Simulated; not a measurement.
# Ho2I2O8, PBE: a self-consistent calculation at fixed positions

Program: an electronic-structure code (development build), plane waves with its own PAW datasets. The cell is a known structure type with other elements put in, at an estimated volume. It was generated, and needn't be a real material.

## Input

Lengths are in Å, energies in eV and positions fractional. Keys for the starting density, mixing and convergence are left out.

```yaml
crystal:
  lattice:
    - [-0.454519, 0.0, 5.696026]
    - [5.970994, 0.0, 0.0]
    - [2.758238, 6.169577, 2.848013]
  atoms:
    - { symbol: Ho, position: [0.87901, 0.12901, 0.24198] }
    - { symbol: Ho, position: [0.12099, 0.87099, 0.75802] }
    - { symbol: I, position: [0.35628, 0.60628, 0.28744] }
    - { symbol: I, position: [0.64372, 0.39372, 0.71256] }
    - { symbol: O, position: [0.49157, 0.28591, 0.43614] }
    - { symbol: O, position: [0.07229, 0.77795, 0.43614] }
    - { symbol: O, position: [0.50843, 0.71409, 0.56386] }
    - { symbol: O, position: [0.92771, 0.22205, 0.56386] }
    - { symbol: O, position: [0.78732, 0.44772, 0.9203] }
    - { symbol: O, position: [0.29238, 0.13198, 0.9203] }
    - { symbol: O, position: [0.21268, 0.55228, 0.0797] }
    - { symbol: O, position: [0.70762, 0.86802, 0.0797] }
kpoints:
  mp_grid: { grid: [4, 4, 3], shift: [0.5, 0.0, 0.0] }
magnetization:
  spin_polarized: false
scf:
  occupations: { method: fermi_dirac }
  lower_state_search: "off"
hamiltonian:
  pseudopotentials: { kind: paw }
  xc: pbe
basis:
  ecutwfc: 420
```

## Result

- Free energy: -42192.8076 eV per cell, -3516.0673 eV per atom (its zero depends on the PAW datasets)
- Energy extrapolated to zero smearing: -42192.0296 eV per cell
- Valence electrons: 124
- k-points at the start of the run: 24
- Spin: not polarised

Electrons near each atom are the smooth valence density's integral over a sphere (radii in Å: Ho 1.40, I 1.40, O 0.95). The spheres may overlap, only waves up to 11 Å⁻¹ are summed, and the values aren't ionic charges.

| Atom | Electrons |
|---|---|
| Ho 1 | 18.59 |
| Ho 2 | 18.59 |
| I 3 | 14.84 |
| I 4 | 14.84 |
| O 5 | 5.50 |
| O 6 | 5.50 |
| O 7 | 5.50 |
| O 8 | 5.50 |
| O 9 | 5.52 |
| O 10 | 5.52 |
| O 11 | 5.52 |
| O 12 | 5.52 |

Long-wave Fourier components of the smooth valence density, as its integral over the cell times exp(-iG·r), in electrons:

| h k l | d, Å | Re | Im |
|---|---|---|---|
| 0 0 1 | 6.170 | -5.87 | 0.00 |
| 0 1 0 | 5.361 | -0.87 | 0.00 |
| 0 1 1 | 5.361 | 0.87 | 0.00 |
| 1 0 0 | 5.172 | 7.00 | 0.00 |
| 1 0 1 | 5.172 | 7.00 | 0.00 |
| 1 -1 1 | 3.522 | 51.6 | 0.00 |
| 1 -1 -1 | 3.522 | -51.6 | 0.00 |
| 0 1 2 | 3.384 | -6.28 | 0.00 |
| 0 1 -1 | 3.384 | 6.28 | 0.00 |
| 1 0 2 | 3.335 | 2.87 | 0.00 |
| 1 0 -1 | 3.335 | 2.87 | 0.00 |
| 1 1 2 | 3.333 | -49.0 | 0.00 |
| 1 1 0 | 3.333 | 49.0 | 0.00 |
| 0 0 2 | 3.085 | -22.8 | 0.00 |

This state isn't known to be the ground state.
